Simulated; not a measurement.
# Y4I4Se4, r2SCAN: a self-consistent calculation at fixed positions

Program: an electronic-structure code (development build), plane waves with its own PAW datasets. The cell is a known structure type with other elements put in, at an estimated volume. It was generated, and needn't be a real material.

## Input

Lengths are in Å, energies in eV and positions fractional. Keys for the starting density, mixing and convergence are left out.

```yaml
crystal:
  lattice:
    - [4.786662, 0.0, 0.0]
    - [-2.393331, 4.145376, 0.0]
    - [0.0, 0.0, 19.671035]
  atoms:
    - { symbol: "Y", position: [0.0, 0.0, 0.0] }
    - { symbol: "Y", position: [0.0, 0.0, 0.5] }
    - { symbol: I, position: [0.0, 0.0, 0.25] }
    - { symbol: I, position: [0.0, 0.0, 0.75] }
    - { symbol: "Y", position: [0.3333, 0.6667, 0.25] }
    - { symbol: "Y", position: [0.6666, 0.3333, 0.75] }
    - { symbol: I, position: [0.3333, 0.6667, 0.75] }
    - { symbol: I, position: [0.6666, 0.3333, 0.25] }
    - { symbol: Se, position: [0.3333, 0.6667, 0.0852] }
    - { symbol: Se, position: [0.6666, 0.3333, 0.5852] }
    - { symbol: Se, position: [0.3333, 0.6667, 0.4148] }
    - { symbol: Se, position: [0.6667, 0.3334, 0.9148] }
kpoints:
  mp_grid: { grid: [4, 4, 1], shift: [0.0, 0.0, 0.5] }
magnetization:
  spin_polarized: false
scf:
  occupations: { method: fermi_dirac }
  lower_state_search: "off"
hamiltonian:
  pseudopotentials: { kind: paw }
  xc: r2scan
basis:
  ecutwfc: 500
```

## Result

- Free energy: -67470.3465 eV per cell, -5622.5289 eV per atom (its zero depends on the PAW datasets)
- Energy extrapolated to zero smearing: -67470.3459 eV per cell
- Valence electrons: 176
- k-points at the start of the run: 10
- Spin: not polarised

Electrons near each atom are the smooth valence density's integral over a sphere (radii in Å: Y 1.40, I 1.40, Se 1.40). The spheres may overlap, only waves up to 11 Å⁻¹ are summed, and the values aren't ionic charges.

| Atom | Electrons |
|---|---|
| Y 1 | 8.46 |
| Y 2 | 8.46 |
| I 3 | 15.61 |
| I 4 | 15.61 |
| Y 5 | 9.24 |
| Y 6 | 9.24 |
| I 7 | 15.62 |
| I 8 | 15.62 |
| Se 9 | 14.95 |
| Se 10 | 14.95 |
| Se 11 | 14.95 |
| Se 12 | 14.95 |

Long-wave Fourier components of the smooth valence density, as its integral over the cell times exp(-iG·r), in electrons:

| h k l | d, Å | Re | Im |
|---|---|---|---|
| 0 0 2 | 9.835 | -34.8 | 0.00 |
| 0 0 4 | 4.918 | 56.2 | 0.00 |
| 0 1 0 | 4.145 | -6.81 | 0.00 |
| 1 0 0 | 4.145 | -6.82 | -0.01 |
| 1 -1 0 | 4.145 | -6.83 | -0.01 |
| 0 1 1 | 4.056 | 13.0 | 0.00 |
| 0 1 -1 | 4.056 | -13.1 | 0.01 |
| 1 0 1 | 4.056 | -13.1 | 0.00 |
| 1 0 -1 | 4.056 | 13.1 | 0.00 |
| 1 -1 1 | 4.056 | 13.1 | 0.00 |
| 1 -1 -1 | 4.056 | -13.1 | 0.00 |
| 0 1 2 | 3.820 | -4.73 | 0.00 |
| 0 1 -2 | 3.820 | -4.72 | 0.01 |
| 1 0 2 | 3.820 | -4.72 | 0.01 |

This state isn't known to be the ground state.
